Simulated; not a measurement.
# Co4Rh4As4, r2SCAN: a self-consistent calculation at fixed positions

Program: an electronic-structure code (development build), plane waves with its own PAW datasets. The cell matches entry 1008977 of the Crystallography Open Database, at 0.973 times its volume per atom.

## Input

Lengths are in Å, energies in eV and positions fractional. Keys for the starting density, mixing and convergence are left out.

```yaml
crystal:
  lattice:
    - [5.864124, 0.0, 0.0]
    - [0.0, 3.711897, 0.0]
    - [0.0, 0.0, 6.965009]
  atoms:
    - { symbol: Co, position: [0.86, 0.25, 0.06] }
    - { symbol: Co, position: [0.64, 0.75, 0.56] }
    - { symbol: Co, position: [0.36, 0.25, 0.44] }
    - { symbol: Co, position: [0.14, 0.75, 0.94] }
    - { symbol: Rh, position: [0.97, 0.25, 0.677] }
    - { symbol: Rh, position: [0.53, 0.75, 0.177] }
    - { symbol: Rh, position: [0.47, 0.25, 0.823] }
    - { symbol: Rh, position: [0.03, 0.75, 0.323] }
    - { symbol: As, position: [0.247, 0.25, 0.121] }
    - { symbol: As, position: [0.253, 0.75, 0.621] }
    - { symbol: As, position: [0.747, 0.25, 0.379] }
    - { symbol: As, position: [0.753, 0.75, 0.879] }
kpoints:
  mp_grid: { grid: [3, 5, 3], shift: [0.0, 0.5, 0.5] }
magnetization:
  spin_polarized: false
scf:
  occupations: { method: fermi_dirac }
  lower_state_search: "off"
hamiltonian:
  pseudopotentials: { kind: paw }
  xc: r2scan
basis:
  ecutwfc: 500
```

## Result

- Free energy: -65648.3928 eV per cell, -5470.6994 eV per atom (its zero depends on the PAW datasets)
- Energy extrapolated to zero smearing: -65648.2317 eV per cell
- Valence electrons: 196
- k-points at the start of the run: 12
- Spin: not polarised

Electrons near each atom are the smooth valence density's integral over a sphere (radii in Å: Co 1.39, Rh 1.40, As 1.40). The spheres may overlap, only waves up to 11 Å⁻¹ are summed, and the values aren't ionic charges.

| Atom | Electrons |
|---|---|
| Co 1 | 17.27 |
| Co 2 | 17.27 |
| Co 3 | 17.27 |
| Co 4 | 17.27 |
| Rh 5 | 16.43 |
| Rh 6 | 16.43 |
| Rh 7 | 16.43 |
| Rh 8 | 16.43 |
| As 9 | 14.77 |
| As 10 | 14.77 |
| As 11 | 14.77 |
| As 12 | 14.77 |

Long-wave Fourier components of the smooth valence density, as its integral over the cell times exp(-iG·r), in electrons:

| h k l | d, Å | Re | Im |
|---|---|---|---|
| 1 0 1 | 4.486 | 11.8 | 0.00 |
| 1 0 -1 | 4.486 | 11.8 | 0.00 |
| 0 0 2 | 3.482 | 12.6 | 0.00 |
| 0 1 1 | 3.276 | -7.40 | 0.00 |
| 0 1 -1 | 3.276 | 7.40 | 0.00 |
| 1 0 2 | 2.994 | -6.91 | 0.00 |
| 1 0 -2 | 2.994 | 6.91 | 0.00 |
| 2 0 0 | 2.932 | -9.55 | 0.00 |
| 1 1 1 | 2.860 | 3.78 | 0.00 |
| 1 1 -1 | 2.860 | 3.78 | 0.00 |
| 1 -1 1 | 2.860 | -3.78 | 0.00 |
| 1 -1 -1 | 2.860 | -3.78 | 0.00 |
| 2 0 1 | 2.702 | 3.43 | 0.00 |
| 2 0 -1 | 2.702 | -3.43 | 0.00 |

This state isn't known to be the ground state.
